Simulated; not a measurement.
# Dy2Pt2Si3Ni, r2SCAN: a self-consistent calculation at fixed positions

Program: an electronic-structure code (development build), plane waves with its own PAW datasets. The cell is a crystal's, with a point defect. It was generated, and needn't be a real material.

## Input

Lengths are in Å, energies in eV and positions fractional. Keys for the starting density, mixing and convergence are left out.

```yaml
crystal:
  lattice:
    - [4.230807, 0.082486, 0.156878]
    - [1.954606, -8.333916, -0.053002]
    - [-0.155048, -0.06664, -4.25662]
  atoms:
    - { symbol: Dy, position: [0.15055, 0.763073, 0.766998] }
    - { symbol: Dy, position: [0.917274, 0.213249, 0.201519] }
    - { symbol: Pt, position: [0.274105, 0.395583, 0.71241] }
    - { symbol: Pt, position: [0.693047, 0.61681, 0.216157] }
    - { symbol: Si, position: [0.771312, 0.485226, 0.795523] }
    - { symbol: Si, position: [0.26352, 0.506889, 0.205606] }
    - { symbol: Ni, position: [0.451006, 0.103029, 0.68018] }
    - { symbol: Si, position: [0.583913, 0.910548, 0.226362] }
kpoints:
  mp_grid: { grid: [4, 2, 4], shift: [0.5, 0.5, 0.5] }
magnetization:
  spin_polarized: false
scf:
  occupations: { method: fermi_dirac }
  lower_state_search: standard
hamiltonian:
  pseudopotentials: { kind: paw }
  xc: r2scan
basis:
  ecutwfc: 500
```

## Result

- Free energy: -54067.5617 eV per cell, -6758.4452 eV per atom (its zero depends on the PAW datasets)
- Energy extrapolated to zero smearing: -54067.2323 eV per cell
- Valence electrons: 106
- k-points at the start of the run: 16
- Spin: not polarised

Electrons near each atom are the smooth valence density's integral over a sphere (radii in Å: Dy 1.40, Pt 1.40, Si 1.40, Ni 1.38). The spheres may overlap, only waves up to 11 Å⁻¹ are summed, and the values aren't ionic charges.

| Atom | Electrons |
|---|---|
| Dy 1 | 17.83 |
| Dy 2 | 17.78 |
| Pt 3 | 17.63 |
| Pt 4 | 17.63 |
| Si 5 | 4.52 |
| Si 6 | 4.32 |
| Ni 7 | 17.47 |
| Si 8 | 3.22 |

Long-wave Fourier components of the smooth valence density, as its integral over the cell times exp(-iG·r), in electrons:

| h k l | d, Å | Re | Im |
|---|---|---|---|
| 0 1 0 | 8.368 | -10.1 | -7.34 |
| 0 0 1 | 4.247 | 0.90 | 12.5 |
| 0 2 0 | 4.184 | -14.6 | -17.5 |
| 1 0 0 | 4.128 | -1.21 | -9.20 |
| 1 1 0 | 4.057 | -4.72 | 1.07 |
| 0 1 1 | 3.832 | -6.76 | 11.7 |
| 0 1 -1 | 3.743 | -2.10 | -1.73 |
| 1 -1 0 | 3.427 | -4.22 | -3.37 |
| 1 2 0 | 3.307 | -1.42 | 12.7 |
| 1 0 -1 | 3.083 | -30.3 | 19.2 |
| 1 1 -1 | 3.030 | 46.3 | 1.04 |
| 0 2 1 | 3.025 | -21.8 | 2.43 |
| 0 2 -1 | 2.938 | 9.21 | -3.31 |
| 1 0 1 | 2.851 | 46.0 | -4.46 |

This state isn't known to be the ground state.
